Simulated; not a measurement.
# CuBi4Er, r2SCAN: a self-consistent calculation at fixed positions

Program: an electronic-structure code (development build), plane waves with its own PAW datasets. The cell is a known structure type with other elements put in, at an estimated volume. It was generated, and needn't be a real material.

## Input

Lengths are in Å, energies in eV and positions fractional. Keys for the starting density, mixing and convergence are left out.

```yaml
crystal:
  lattice:
    - [0.0, 4.207699, 4.207699]
    - [4.207699, 0.0, 4.207699]
    - [4.207699, 4.207699, 0.0]
  atoms:
    - { symbol: Cu, position: [0.0, 0.0, 0.0] }
    - { symbol: Bi, position: [0.37426, 0.37426, 0.37426] }
    - { symbol: Bi, position: [0.87722, 0.37426, 0.37426] }
    - { symbol: Bi, position: [0.37426, 0.37426, 0.87722] }
    - { symbol: Bi, position: [0.37426, 0.87722, 0.37426] }
    - { symbol: Er, position: [0.75, 0.75, 0.75] }
kpoints:
  mp_grid: { grid: [4, 4, 4], shift: [0.0, 0.0, 0.0] }
magnetization:
  spin_polarized: false
scf:
  occupations: { method: fermi_dirac }
  lower_state_search: standard
hamiltonian:
  pseudopotentials: { kind: paw }
  xc: r2scan
basis:
  ecutwfc: 500
```

## Result

- Free energy: -68369.0023 eV per cell, -11394.8337 eV per atom (its zero depends on the PAW datasets)
- Energy extrapolated to zero smearing: -68368.7931 eV per cell
- Valence electrons: 101
- k-points at the start of the run: 36 (the crystal's symmetry wasn't imposed)
- Spin: not polarised

Electrons near each atom are the smooth valence density's integral over a sphere (radii in Å: Cu 1.40, Bi 1.40, Er 1.40). The spheres may overlap, only waves up to 11 Å⁻¹ are summed, and the values aren't ionic charges.

| Atom | Electrons |
|---|---|
| Cu 1 | 18.11 |
| Bi 2 | 13.06 |
| Bi 3 | 13.06 |
| Bi 4 | 13.06 |
| Bi 5 | 13.06 |
| Er 6 | 19.94 |

Long-wave Fourier components of the smooth valence density, as its integral over the cell times exp(-iG·r), in electrons:

| h k l | d, Å | Re | Im |
|---|---|---|---|
| 0 0 1 | 4.859 | 1.07 | 1.79 |
| 0 1 0 | 4.859 | 1.07 | 1.79 |
| 1 0 0 | 4.859 | 1.07 | 1.79 |
| 1 1 1 | 4.859 | 1.07 | -1.79 |
| 0 1 1 | 4.208 | -1.21 | 0.00 |
| 1 0 1 | 4.208 | -1.21 | 0.00 |
| 1 1 0 | 4.208 | -1.21 | 0.00 |
| 0 1 -1 | 2.975 | 28.9 | 0.00 |
| 1 0 -1 | 2.975 | 28.9 | 0.00 |
| 1 1 2 | 2.975 | 28.9 | 0.00 |
| 1 2 1 | 2.975 | 28.9 | 0.00 |
| 1 -1 0 | 2.975 | 28.9 | 0.00 |
| 2 1 1 | 2.975 | 28.9 | 0.00 |
| 0 1 2 | 2.537 | 22.6 | -22.0 |

This state isn't known to be the ground state.
